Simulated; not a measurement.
# Mg6Pt2, PBE: a self-consistent calculation at fixed positions

Program: an electronic-structure code (development build), plane waves with its own PAW datasets. The cell is disordered. It was generated, and needn't be a real material.

## Input

Lengths are in Å, energies in eV and positions fractional. Keys for the starting density, mixing and convergence are left out.

```yaml
crystal:
  lattice:
    - [6.357263, -0.154268, -0.230291]
    - [-0.305602, 4.141798, 0.6287]
    - [0.228369, 0.258252, 6.042627]
  atoms:
    - { symbol: Mg, position: [0.410038, 0.723497, 0.255236] }
    - { symbol: Mg, position: [0.991278, 0.63121, 0.34129] }
    - { symbol: Pt, position: [0.918931, 0.834066, 0.794958] }
    - { symbol: Pt, position: [0.79259, 0.161994, 0.113942] }
    - { symbol: Mg, position: [0.640745, 0.43321, 0.590236] }
    - { symbol: Mg, position: [0.178378, 0.348729, 0.883155] }
    - { symbol: Mg, position: [0.233505, 0.129287, 0.488673] }
    - { symbol: Mg, position: [0.491857, 0.853972, 0.817392] }
kpoints:
  mp_grid: { grid: [3, 5, 3], shift: [0.0, 0.0, 0.0] }
magnetization:
  spin_polarized: false
scf:
  occupations: { method: fermi_dirac }
  lower_state_search: "off"
hamiltonian:
  pseudopotentials: { kind: paw }
  xc: pbe
basis:
  ecutwfc: 420
```

## Result

- Free energy: -36588.2168 eV per cell, -4573.5271 eV per atom (its zero depends on the PAW datasets)
- Energy extrapolated to zero smearing: -36588.1664 eV per cell
- Valence electrons: 96
- k-points at the start of the run: 23
- Spin: not polarised

Electrons near each atom are the smooth valence density's integral over a sphere (radii in Å: Mg 1.40, Pt 1.40). The spheres may overlap, only waves up to 11 Å⁻¹ are summed, and the values aren't ionic charges.

| Atom | Electrons |
|---|---|
| Mg 1 | 9.07 |
| Mg 2 | 9.05 |
| Pt 3 | 16.91 |
| Pt 4 | 16.81 |
| Mg 5 | 9.04 |
| Mg 6 | 9.04 |
| Mg 7 | 9.15 |
| Mg 8 | 9.14 |

Long-wave Fourier components of the smooth valence density, as its integral over the cell times exp(-iG·r), in electrons:

| h k l | d, Å | Re | Im |
|---|---|---|---|
| 1 0 0 | 6.329 | 9.78 | 8.37 |
| 0 0 1 | 5.942 | 5.02 | 6.65 |
| 1 0 1 | 4.377 | 4.55 | 10.8 |
| 1 0 -1 | 4.289 | 5.12 | 7.70 |
| 0 1 0 | 4.103 | 5.71 | 4.75 |
| 0 1 1 | 3.723 | 3.41 | 2.16 |
| 1 -1 0 | 3.619 | 1.25 | 4.51 |
| 1 -1 -1 | 3.330 | -15.1 | 4.73 |
| 1 1 0 | 3.290 | 1.55 | 1.15 |
| 2 0 0 | 3.164 | 0.67 | 9.36 |
| 0 1 -1 | 3.111 | 12.1 | -6.11 |
| 1 1 1 | 3.100 | -0.73 | -2.50 |
| 0 0 2 | 2.971 | -11.6 | 8.82 |
| 1 -1 1 | 2.897 | -0.35 | 42.1 |

This state isn't known to be the ground state.
